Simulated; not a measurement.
# Cs4Sn2As4, PBE: a self-consistent calculation at fixed positions

Program: an electronic-structure code (development build), plane waves with its own PAW datasets. The cell matches entry 1008524 of the Crystallography Open Database, at 1.044 times its volume per atom.

## Input

Lengths are in Å, energies in eV and positions fractional. Keys for the starting density, mixing and convergence are left out.

```yaml
crystal:
  lattice:
    - [0.0, 0.0, 7.05395]
    - [7.434902, -3.922637, 3.526975]
    - [7.434902, 3.922637, -3.526975]
  atoms:
    - { symbol: Cs, position: [0.34, 0.0129, 0.6929] }
    - { symbol: Cs, position: [0.66, 0.9871, 0.3071] }
    - { symbol: Cs, position: [0.16, 0.6929, 0.0129] }
    - { symbol: Cs, position: [0.84, 0.3071, 0.9871] }
    - { symbol: Sn, position: [0.25, 0.5, 0.5] }
    - { symbol: Sn, position: [0.75, 0.5, 0.5] }
    - { symbol: As, position: [0.3252, 0.773, 0.4234] }
    - { symbol: As, position: [0.6748, 0.227, 0.5766] }
    - { symbol: As, position: [0.1748, 0.4234, 0.773] }
    - { symbol: As, position: [0.8252, 0.5766, 0.227] }
kpoints:
  mp_grid: { grid: [4, 3, 3], shift: [0.5, 0.5, 0.5] }
magnetization:
  spin_polarized: false
scf:
  occupations: { method: fermi_dirac }
  lower_state_search: "off"
hamiltonian:
  pseudopotentials: { kind: paw }
  xc: pbe
basis:
  ecutwfc: 420
```

## Result

- Free energy: -54160.5614 eV per cell, -5416.0561 eV per atom (its zero depends on the PAW datasets)
- Energy extrapolated to zero smearing: -54160.5597 eV per cell
- Valence electrons: 124
- k-points at the start of the run: 12
- Spin: not polarised

Electrons near each atom are the smooth valence density's integral over a sphere (radii in Å: Cs 1.40, Sn 1.40, As 1.40). The spheres may overlap, only waves up to 11 Å⁻¹ are summed, and the values aren't ionic charges.

| Atom | Electrons |
|---|---|
| Cs 1 | 6.68 |
| Cs 2 | 6.68 |
| Cs 3 | 6.68 |
| Cs 4 | 6.68 |
| Sn 5 | 12.27 |
| Sn 6 | 12.27 |
| As 7 | 14.00 |
| As 8 | 14.00 |
| As 9 | 14.00 |
| As 10 | 14.00 |

Long-wave Fourier components of the smooth valence density, as its integral over the cell times exp(-iG·r), in electrons:

| h k l | d, Å | Re | Im |
|---|---|---|---|
| 0 1 1 | 7.435 | 35.8 | 0.00 |
| 0 0 1 | 6.939 | -36.3 | 0.00 |
| 0 1 0 | 6.939 | -36.3 | 0.00 |
| 1 1 1 | 4.286 | -24.8 | 0.00 |
| 1 2 0 | 4.286 | 24.8 | 0.00 |
| 1 -1 -1 | 4.286 | 24.8 | 0.00 |
| 1 0 -2 | 4.286 | -24.8 | 0.00 |
| 0 1 2 | 4.190 | -23.8 | 0.00 |
| 0 2 1 | 4.190 | -23.8 | 0.00 |
| 0 1 -1 | 3.923 | -15.6 | 0.00 |
| 0 2 2 | 3.717 | -31.1 | 0.00 |
| 2 1 -1 | 3.527 | 42.6 | 0.00 |
| 0 0 2 | 3.469 | 11.2 | 0.00 |
| 0 2 0 | 3.469 | 11.2 | 0.00 |

This state isn't known to be the ground state.
